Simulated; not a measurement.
# Fe4Si2O8, a composed functional: a self-consistent calculation at fixed positions

Program: an electronic-structure code (development build), plane waves with its own PAW datasets. The cell matches entry 9005822 of the Crystallography Open Database, at 1.002 times its volume per atom.

## Input

Lengths are in Å, energies in eV and positions fractional. Keys for the starting density, mixing and convergence are left out.

```yaml
crystal:
  lattice:
    - [0.0, 4.12095802, 4.12095802]
    - [4.12095802, 0.0, 4.12095802]
    - [4.12095802, 4.12095802, 0.0]
  atoms:
    - { symbol: Fe, position: [0.625, 0.625, 0.625], spin: 4.0 }
    - { symbol: Fe, position: [0.125, 0.625, 0.625], spin: 4.0 }
    - { symbol: Fe, position: [0.625, 0.625, 0.125], spin: 4.0 }
    - { symbol: Fe, position: [0.625, 0.125, 0.625], spin: 4.0 }
    - { symbol: Si, position: [0.0, 0.0, 0.0] }
    - { symbol: Si, position: [0.25, 0.25, 0.25] }
    - { symbol: O, position: [0.3658, 0.3658, 0.3658] }
    - { symbol: O, position: [0.3474, 0.8842, 0.8842] }
    - { symbol: O, position: [0.3658, 0.3658, 0.9026] }
    - { symbol: O, position: [0.8842, 0.3474, 0.8842] }
    - { symbol: O, position: [0.9026, 0.3658, 0.3658] }
    - { symbol: O, position: [0.8842, 0.8842, 0.8842] }
    - { symbol: O, position: [0.3658, 0.9026, 0.3658] }
    - { symbol: O, position: [0.8842, 0.8842, 0.3474] }
kpoints:
  mp_grid: { grid: [4, 4, 4], shift: [0.0, 0.0, 0.0] }
magnetization:
  spin_polarized: true
scf:
  occupations: { method: methfessel_paxton, width: 0.2975 }
hamiltonian:
  pseudopotentials: { kind: paw }
  xc:
    exchange: { pbe: { weight: 1.0, kappa: 0.773, mu: 0.211 } }
    correlation: { pbe: 1.0 }
basis:
  ecutwfc: 420
```

## Result

- Free energy: -23713.5939 eV per cell, -1693.8281 eV per atom (its zero depends on the PAW datasets)
- Energy extrapolated to zero smearing: -23713.5908 eV per cell
- Valence electrons: 120
- k-points at the start of the run: 8
- Spin: collinear
- Total spin moment of the cell: about 16.0 μB

Electrons near each atom are the smooth valence density's integral over a sphere (radii in Å: Fe 1.40, Si 1.40, O 0.95). The spheres may overlap, only waves up to 11 Å⁻¹ are summed, and the values aren't ionic charges. The spin moments are the program's own, from other spheres that don't overlap.

| Atom | Electrons | Spin moment, μB |
|---|---|---|
| Fe 1 | 15.49 | 3.42 |
| Fe 2 | 15.49 | 3.42 |
| Fe 3 | 15.49 | 3.42 |
| Fe 4 | 15.49 | 3.42 |
| Si 5 | 6.79 | 0.01 |
| Si 6 | 6.79 | 0.01 |
| O 7 | 5.83 | 0.14 |
| O 8 | 5.83 | 0.14 |
| O 9 | 5.83 | 0.14 |
| O 10 | 5.83 | 0.14 |
| O 11 | 5.83 | 0.14 |
| O 12 | 5.83 | 0.14 |
| O 13 | 5.83 | 0.14 |
| O 14 | 5.83 | 0.14 |

Long-wave Fourier components of the smooth valence density, as its integral over the cell times exp(-iG·r), in electrons:

| h k l | d, Å | Re | Im |
|---|---|---|---|
| 0 0 1 | 4.758 | -14.4 | 14.4 |
| 0 1 0 | 4.758 | -14.4 | 14.4 |
| 1 0 0 | 4.758 | -14.4 | 14.4 |
| 1 1 1 | 4.758 | -14.4 | -14.4 |
| 0 1 -1 | 2.914 | 2.13 | 0.00 |
| 1 0 -1 | 2.914 | 2.13 | 0.00 |
| 1 1 2 | 2.914 | 2.13 | 0.00 |
| 1 2 1 | 2.914 | 2.13 | 0.00 |
| 1 -1 0 | 2.914 | 2.13 | 0.00 |
| 2 1 1 | 2.914 | 2.13 | 0.00 |
| 0 1 2 | 2.485 | 15.4 | 15.4 |
| 0 2 1 | 2.485 | 15.4 | 15.4 |
| 1 0 2 | 2.485 | 15.4 | 15.4 |
| 1 1 -1 | 2.485 | 15.4 | -15.4 |

This state isn't known to be the ground state.
